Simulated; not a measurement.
# Mn4C4O12, PBE +U: a self-consistent calculation at fixed positions

Program: an electronic-structure code (development build), plane waves with its own PAW datasets. The cell is a known structure type with other elements put in, at an estimated volume. It was generated, and needn't be a real material.

## Input

Lengths are in Å, energies in eV and positions fractional. Keys for the starting density, mixing and convergence are left out.

```yaml
crystal:
  lattice:
    - [0.0, 7.60997484, 0.0]
    - [4.39362743, 0.0, 0.0]
    - [0.0, -2.53665861, 4.54948116]
  atoms:
    - { symbol: Mn, position: [0.0, 0.0, 0.0], spin: 4.5 }
    - { symbol: Mn, position: [0.5, 0.5, 0.0], spin: 4.5 }
    - { symbol: Mn, position: [0.0, 0.5, 0.5], spin: -4.5 }
    - { symbol: Mn, position: [0.5, 0.0, 0.5], spin: -4.5 }
    - { symbol: C, position: [0.25, 0.0, 0.75] }
    - { symbol: C, position: [0.75, 0.5, 0.75] }
    - { symbol: C, position: [0.25, 0.5, 0.25] }
    - { symbol: C, position: [0.75, 0.0, 0.25] }
    - { symbol: O, position: [0.25, 0.30172, 0.75] }
    - { symbol: O, position: [0.75, 0.80172, 0.75] }
    - { symbol: O, position: [0.40086, 0.84914, 0.75] }
    - { symbol: O, position: [0.90086, 0.34914, 0.75] }
    - { symbol: O, position: [0.09914, 0.84914, 0.75] }
    - { symbol: O, position: [0.59914, 0.34914, 0.75] }
    - { symbol: O, position: [0.25, 0.19828, 0.25] }
    - { symbol: O, position: [0.75, 0.69828, 0.25] }
    - { symbol: O, position: [0.09914, 0.65086, 0.25] }
    - { symbol: O, position: [0.59914, 0.15086, 0.25] }
    - { symbol: O, position: [0.40086, 0.65086, 0.25] }
    - { symbol: O, position: [0.90086, 0.15086, 0.25] }
kpoints:
  mp_grid: { grid: [3, 4, 4], shift: [0.0, 0.0, 0.0] }
magnetization:
  spin_polarized: true
scf:
  occupations: { method: fermi_dirac, width: 0.0221 }
hamiltonian:
  pseudopotentials: { kind: paw }
  xc: pbe
  hubbard:
    projectors: all-electron-ortho-atomic
    sites: [{ species: Mn, l: d, u_eff: 4.87 }]
basis:
  ecutwfc: 420
```

## Result

- Free energy: -23391.0966 eV per cell, -1169.5548 eV per atom (its zero depends on the PAW datasets)
- Energy extrapolated to zero smearing: -23391.0966 eV per cell
- Valence electrons: 148
- k-points at the start of the run: 26
- Spin: collinear
- Total spin moment of the cell: about 0.0 μB

Electrons near each atom are the smooth valence density's integral over a sphere (radii in Å: Mn 1.40, C 1.06, O 0.95). The spheres may overlap, only waves up to 11 Å⁻¹ are summed, and the values aren't ionic charges. The spin moments are the program's own, from other spheres that don't overlap.

| Atom | Electrons | Spin moment, μB |
|---|---|---|
| Mn 1 | 15.78 | 3.81 |
| Mn 2 | 15.78 | 3.81 |
| Mn 3 | 15.78 | -3.81 |
| Mn 4 | 15.78 | -3.81 |
| C 5 | 5.57 | 0.00 |
| C 6 | 5.57 | 0.00 |
| C 7 | 5.57 | 0.00 |
| C 8 | 5.57 | 0.00 |
| O 9 | 6.07 | 0.00 |
| O 10 | 6.07 | 0.00 |
| O 11 | 6.07 | 0.00 |
| O 12 | 6.07 | 0.00 |
| O 13 | 6.07 | 0.00 |
| O 14 | 6.07 | 0.00 |
| O 15 | 6.07 | 0.00 |
| O 16 | 6.07 | 0.00 |
| O 17 | 6.07 | 0.00 |
| O 18 | 6.07 | 0.00 |
| O 19 | 6.07 | 0.00 |
| O 20 | 6.07 | 0.00 |

Long-wave Fourier components of the smooth valence density, as its integral over the cell times exp(-iG·r), in electrons:

| h k l | d, Å | Re | Im |
|---|---|---|---|
| 1 1 -1 | 3.323 | 28.0 | 0.00 |
| 1 -1 -1 | 3.323 | 28.0 | 0.00 |
| 2 0 0 | 3.323 | 28.0 | 0.00 |
| 1 1 1 | 2.540 | 49.5 | 0.00 |
| 1 -1 1 | 2.540 | 49.5 | 0.00 |
| 2 0 -2 | 2.540 | 49.5 | 0.00 |
| 0 0 2 | 2.275 | -14.2 | 0.00 |
| 0 2 0 | 2.197 | 18.8 | 0.00 |
| 3 1 -1 | 2.197 | 18.8 | 0.00 |
| 3 -1 -1 | 2.197 | 18.8 | 0.00 |
| 0 2 1 | 1.978 | -30.3 | 0.00 |
| 0 2 -1 | 1.978 | 30.3 | 0.00 |
| 3 1 -2 | 1.978 | -30.3 | 0.00 |
| 3 -1 -2 | 1.978 | 30.3 | 0.00 |

This state isn't known to be the ground state.
